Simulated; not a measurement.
# Ti2O2Cl2H2, r2SCAN: a self-consistent calculation at fixed positions

Program: an electronic-structure code (development build), plane waves with its own PAW datasets. The cell is a known structure type with other elements put in, at an estimated volume. It was generated, and needn't be a real material.

## Input

Lengths are in Å, energies in eV and positions fractional. Keys for the starting density, mixing and convergence are left out.

```yaml
crystal:
  lattice:
    - [3.48020183, 0.0, 0.0]
    - [-1.74010092, 3.01394371, 0.0]
    - [0.0, 0.0, 9.71518409]
  atoms:
    - { symbol: Ti, position: [0.3333, 0.6667, 0.00791] }
    - { symbol: Ti, position: [0.6666, 0.3333, 0.50791] }
    - { symbol: O, position: [0.0, 0.0, 0.0892] }
    - { symbol: O, position: [0.0, 0.0, 0.5892] }
    - { symbol: Cl, position: [0.3333, 0.6667, 0.3433] }
    - { symbol: Cl, position: [0.6666, 0.3333, 0.8433] }
    - { symbol: H, position: [0.0, 0.0, 0.18] }
    - { symbol: H, position: [0.0, 0.0, 0.68] }
kpoints:
  mp_grid: { grid: [6, 6, 2], shift: [0.0, 0.0, 0.5] }
magnetization:
  spin_polarized: false
scf:
  occupations: { method: fermi_dirac, width: 0.073 }
  lower_state_search: "off"
hamiltonian:
  pseudopotentials: { kind: paw }
  xc: r2scan
basis:
  ecutwfc: 500
```

## Result

- Free energy: -8350.7777 eV per cell, -1043.8472 eV per atom (its zero depends on the PAW datasets)
- Energy extrapolated to zero smearing: -8350.7238 eV per cell
- Valence electrons: 52
- k-points at the start of the run: 21
- Spin: not polarised

Electrons near each atom are the smooth valence density's integral over a sphere (radii in Å: Ti 1.40, O 0.95, Cl 1.28, H 0.66). The spheres may overlap, only waves up to 11 Å⁻¹ are summed, and the values aren't ionic charges.

| Atom | Electrons |
|---|---|
| Ti 1 | 10.88 |
| Ti 2 | 10.88 |
| O 3 | 6.00 |
| O 4 | 6.00 |
| Cl 5 | 6.33 |
| Cl 6 | 6.33 |
| H 7 | 1.31 |
| H 8 | 1.31 |

Long-wave Fourier components of the smooth valence density, as its integral over the cell times exp(-iG·r), in electrons:

| h k l | d, Å | Re | Im |
|---|---|---|---|
| 0 0 2 | 4.858 | 18.7 | -2.87 |
| 0 1 0 | 3.014 | -0.76 | 0.00 |
| 1 0 0 | 3.014 | -0.77 | 0.00 |
| 1 -1 0 | 3.014 | -0.77 | 0.00 |
| 0 1 1 | 2.879 | 5.33 | 9.02 |
| 0 1 -1 | 2.879 | -5.33 | 9.02 |
| 1 0 1 | 2.879 | -5.32 | -9.02 |
| 1 0 -1 | 2.879 | 5.33 | -9.01 |
| 1 -1 1 | 2.879 | 5.32 | 9.02 |
| 1 -1 -1 | 2.879 | -5.33 | 9.01 |
| 0 1 2 | 2.561 | -2.39 | -9.82 |
| 0 1 -2 | 2.561 | -2.39 | 9.82 |
| 1 0 2 | 2.561 | -2.39 | -9.83 |
| 1 0 -2 | 2.561 | -2.39 | 9.82 |

This state isn't known to be the ground state.
